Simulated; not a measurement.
# Rb2Li2I2O8, r2SCAN: a self-consistent calculation at fixed positions

Program: an electronic-structure code (development build), plane waves with its own PAW datasets. The cell is a known structure type with other elements put in, then strained and with its atoms displaced. It was generated, and needn't be a real material.

## Input

Lengths are in Å, energies in eV and positions fractional. Keys for the starting density, mixing and convergence are left out.

```yaml
crystal:
  lattice:
    - [5.880436, 0.007134, 0.015158]
    - [-2.93404, 5.098576, 0.005393]
    - [0.025606, 0.025302, 9.983812]
  atoms:
    - { symbol: Rb, position: [0.012442, 0.989302, 0.00082] }
    - { symbol: Rb, position: [0.007884, 0.013628, 0.510139] }
    - { symbol: Li, position: [0.342672, 0.669067, 0.182214] }
    - { symbol: Li, position: [0.661374, 0.309961, 0.694549] }
    - { symbol: I, position: [0.342533, 0.665925, 0.803496] }
    - { symbol: I, position: [0.655354, 0.33743, 0.300994] }
    - { symbol: O, position: [0.328869, 0.662465, 0.96609] }
    - { symbol: O, position: [0.666887, 0.340207, 0.471804] }
    - { symbol: O, position: [0.390827, 0.361657, 0.238033] }
    - { symbol: O, position: [0.642599, 0.047781, 0.238408] }
    - { symbol: O, position: [0.966044, 0.603014, 0.233608] }
    - { symbol: O, position: [0.361633, 0.40212, 0.749719] }
    - { symbol: O, position: [0.045072, 0.65126, 0.742262] }
    - { symbol: O, position: [0.594939, 0.945866, 0.744642] }
kpoints:
  mp_grid: { grid: [4, 4, 2], shift: [0.0, 0.5, 0.0] }
magnetization:
  spin_polarized: false
scf:
  occupations: { method: fermi_dirac }
  lower_state_search: "off"
hamiltonian:
  pseudopotentials: { kind: paw }
  xc: r2scan
basis:
  ecutwfc: 500
```

## Result

- Free energy: -26560.5471 eV per cell, -1897.1819 eV per atom (its zero depends on the PAW datasets)
- Energy extrapolated to zero smearing: -26560.4560 eV per cell
- Valence electrons: 106
- k-points at the start of the run: 16
- Spin: not polarised

Electrons near each atom are the smooth valence density's integral over a sphere (radii in Å: Rb 1.40, Li 1.40, I 1.40, O 0.95). The spheres may overlap, only waves up to 11 Å⁻¹ are summed, and the values aren't ionic charges.

| Atom | Electrons |
|---|---|
| Rb 1 | 7.43 |
| Rb 2 | 7.43 |
| Li 3 | 2.87 |
| Li 4 | 2.75 |
| I 5 | 17.90 |
| I 6 | 17.04 |
| O 7 | 5.99 |
| O 8 | 5.86 |
| O 9 | 5.82 |
| O 10 | 5.78 |
| O 11 | 5.73 |
| O 12 | 5.88 |
| O 13 | 5.74 |
| O 14 | 5.92 |

Long-wave Fourier components of the smooth valence density, as its integral over the cell times exp(-iG·r), in electrons:

| h k l | d, Å | Re | Im |
|---|---|---|---|
| 0 0 1 | 9.984 | 1.37 | 0.64 |
| 0 1 0 | 5.102 | -13.9 | 0.59 |
| 1 0 0 | 5.100 | -14.8 | -1.64 |
| 1 -1 0 | 5.090 | -11.4 | -0.58 |
| 0 0 2 | 4.992 | -34.4 | 12.5 |
| 1 0 1 | 4.555 | 22.9 | -17.6 |
| 0 1 1 | 4.553 | -24.7 | 19.0 |
| 1 -1 1 | 4.538 | -24.9 | 16.8 |
| 0 1 -1 | 4.534 | 23.9 | 17.2 |
| 1 -1 -1 | 4.531 | 24.1 | 16.7 |
| 1 0 -1 | 4.529 | -23.1 | -17.5 |
| 1 0 2 | 3.580 | 22.2 | -8.95 |
| 0 1 2 | 3.577 | 19.8 | -8.24 |
| 1 -1 2 | 3.567 | 18.4 | -6.55 |

This state isn't known to be the ground state.
